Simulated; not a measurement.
# Se4Cu2Al2, r2SCAN: a self-consistent calculation at fixed positions

Program: an electronic-structure code (development build), plane waves with its own PAW datasets. The cell is strained, with displaced atoms. It was generated, and needn't be a real material. It carries a charge of +1 e.

## Input

Lengths are in Å, energies in eV and positions fractional. Keys for the starting density, mixing and convergence are left out.

```yaml
crystal:
  lattice:
    - [0.000431, 5.511609, 2.9e-05]
    - [5.498129, 0.000431, -0.003655]
    - [2.752833, 2.755991, -5.339828]
  atoms:
    - { symbol: Se, position: [0.353056, 0.427818, 0.745692] }
    - { symbol: Se, position: [0.606316, 0.11988, 0.236056] }
    - { symbol: Se, position: [0.895408, 0.857141, 0.745849] }
    - { symbol: Se, position: [0.139046, 0.642023, 0.261037] }
    - { symbol: Cu, position: [0.995612, 0.027454, 0.992749] }
    - { symbol: Cu, position: [0.774407, 0.245951, 0.509987] }
    - { symbol: Al, position: [0.501867, 0.539143, 0.992241] }
    - { symbol: Al, position: [0.268017, 0.751685, 0.501061] }
kpoints:
  mp_grid: { grid: [4, 4, 4], shift: [0.0, 0.5, 0.0] }
magnetization:
  spin_polarized: false
scf:
  occupations: { method: fermi_dirac }
  lower_state_search: "off"
hamiltonian:
  pseudopotentials: { kind: paw }
  xc: r2scan
total_charge: 1
basis:
  ecutwfc: 500
```

## Result

- Free energy: -36268.5180 eV per cell, -4533.5647 eV per atom (its zero depends on the PAW datasets)
- Energy extrapolated to zero smearing: -36268.4279 eV per cell
- Valence electrons: 107
- k-points at the start of the run: 32
- Spin: not polarised

Electrons near each atom are the smooth valence density's integral over a sphere (radii in Å: Se 1.40, Cu 1.40, Al 1.40). The spheres may overlap, only waves up to 11 Å⁻¹ are summed, and the values aren't ionic charges.

| Atom | Electrons |
|---|---|
| Se 1 | 15.38 |
| Se 2 | 15.29 |
| Se 3 | 15.36 |
| Se 4 | 15.30 |
| Cu 5 | 18.57 |
| Cu 6 | 18.35 |
| Al 7 | 2.35 |
| Al 8 | 2.99 |

Long-wave Fourier components of the smooth valence density, as the integral over the cell of the density times exp(-iG·r), in electrons:

| h k l | d, Å | Re | Im |
|---|---|---|---|
| 0 0 1 | 5.338 | -0.51 | 2.02 |
| 1 0 0 | 4.897 | 18.5 | 11.2 |
| 1 0 1 | 4.897 | 10.9 | -7.82 |
| 0 1 1 | 4.891 | 14.2 | 6.74 |
| 0 1 0 | 4.885 | 13.3 | -12.0 |
| 1 1 1 | 3.893 | -0.48 | 3.01 |
| 1 -1 0 | 3.892 | -1.80 | 7.81 |
| 1 1 2 | 3.147 | 29.0 | -48.4 |
| 1 -1 -1 | 3.146 | 33.3 | -42.9 |
| 1 1 0 | 3.144 | 33.3 | 40.2 |
| 1 -1 1 | 3.143 | 25.5 | 43.3 |
| 1 0 -1 | 2.990 | 11.2 | -16.6 |
| 1 0 2 | 2.990 | 19.6 | 21.3 |
| 0 1 2 | 2.989 | 12.3 | -22.1 |

This state isn't known to be the ground state.
